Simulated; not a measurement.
# Bi4La2Re2, a composed functional: a self-consistent calculation at fixed positions

Program: an electronic-structure code (development build), plane waves with its own PAW datasets. The cell is a known structure type with other elements put in, then strained and with its atoms displaced. It was generated, and needn't be a real material.

## Input

Lengths are in Å, energies in eV and positions fractional. Keys for the starting density, mixing and convergence are left out.

```yaml
crystal:
  lattice:
    - [4.347839, 0.079199, 0.048286]
    - [0.079199, 4.577322, -0.110935]
    - [0.103778, -0.238427, 9.741228]
  atoms:
    - { symbol: Bi, position: [0.219122, 0.233911, 0.817149] }
    - { symbol: Bi, position: [0.742815, 0.759437, 0.191819] }
    - { symbol: La, position: [0.755763, 0.713739, 0.763254] }
    - { symbol: La, position: [0.248172, 0.250132, 0.23856] }
    - { symbol: Bi, position: [0.768621, 0.25526, 0.501374] }
    - { symbol: Bi, position: [0.256303, 0.763845, 0.496053] }
    - { symbol: Re, position: [0.760253, 0.228269, 0.997061] }
    - { symbol: Re, position: [0.262265, 0.772426, 0.003333] }
kpoints:
  mp_grid: { grid: [4, 4, 2], shift: [0.0, 0.5, 0.5] }
magnetization:
  spin_polarized: false
scf:
  occupations: { method: fermi_dirac }
  lower_state_search: "off"
hamiltonian:
  pseudopotentials: { kind: paw }
  xc:
    exchange: { pbe: { weight: 1.0, kappa: 1.148, mu: 0.2422 } }
    correlation: pbe
basis:
  ecutwfc: 420
```

## Result

- Free energy: -84164.8556 eV per cell, -10520.6070 eV per atom (its zero depends on the PAW datasets)
- Energy extrapolated to zero smearing: -84164.7276 eV per cell
- Valence electrons: 112
- k-points at the start of the run: 16
- Spin: not polarised

Electrons near each atom are the smooth valence density's integral over a sphere (radii in Å: Bi 1.40, La 1.40, Re 1.40). The spheres may overlap, only waves up to 11 Å⁻¹ are summed, and the values aren't ionic charges.

| Atom | Electrons |
|---|---|
| Bi 1 | 13.14 |
| Bi 2 | 13.08 |
| La 3 | 8.40 |
| La 4 | 8.40 |
| Bi 5 | 12.97 |
| Bi 6 | 12.96 |
| Re 7 | 13.56 |
| Re 8 | 13.53 |

Long-wave Fourier components of the smooth valence density, as its integral over the cell times exp(-iG·r), in electrons:

| h k l | d, Å | Re | Im |
|---|---|---|---|
| 0 0 1 | 9.731 | 12.6 | -0.57 |
| 0 0 2 | 4.865 | 16.1 | 1.39 |
| 0 1 0 | 4.571 | 3.98 | -0.20 |
| 1 0 0 | 4.345 | 2.60 | 0.13 |
| 0 1 -1 | 4.218 | -4.65 | 0.67 |
| 0 1 1 | 4.061 | 10.6 | -1.49 |
| 1 0 1 | 4.002 | 5.61 | 2.10 |
| 1 0 -1 | 3.934 | -6.13 | -2.69 |
| 0 1 -2 | 3.416 | -8.03 | -0.79 |
| 1 0 2 | 3.279 | 9.95 | 0.76 |
| 0 1 2 | 3.252 | 13.8 | -0.44 |
| 0 0 3 | 3.244 | -17.2 | 0.92 |
| 1 1 0 | 3.208 | 8.77 | -6.90 |
| 1 0 -2 | 3.204 | -10.7 | -2.30 |

This state isn't known to be the ground state.
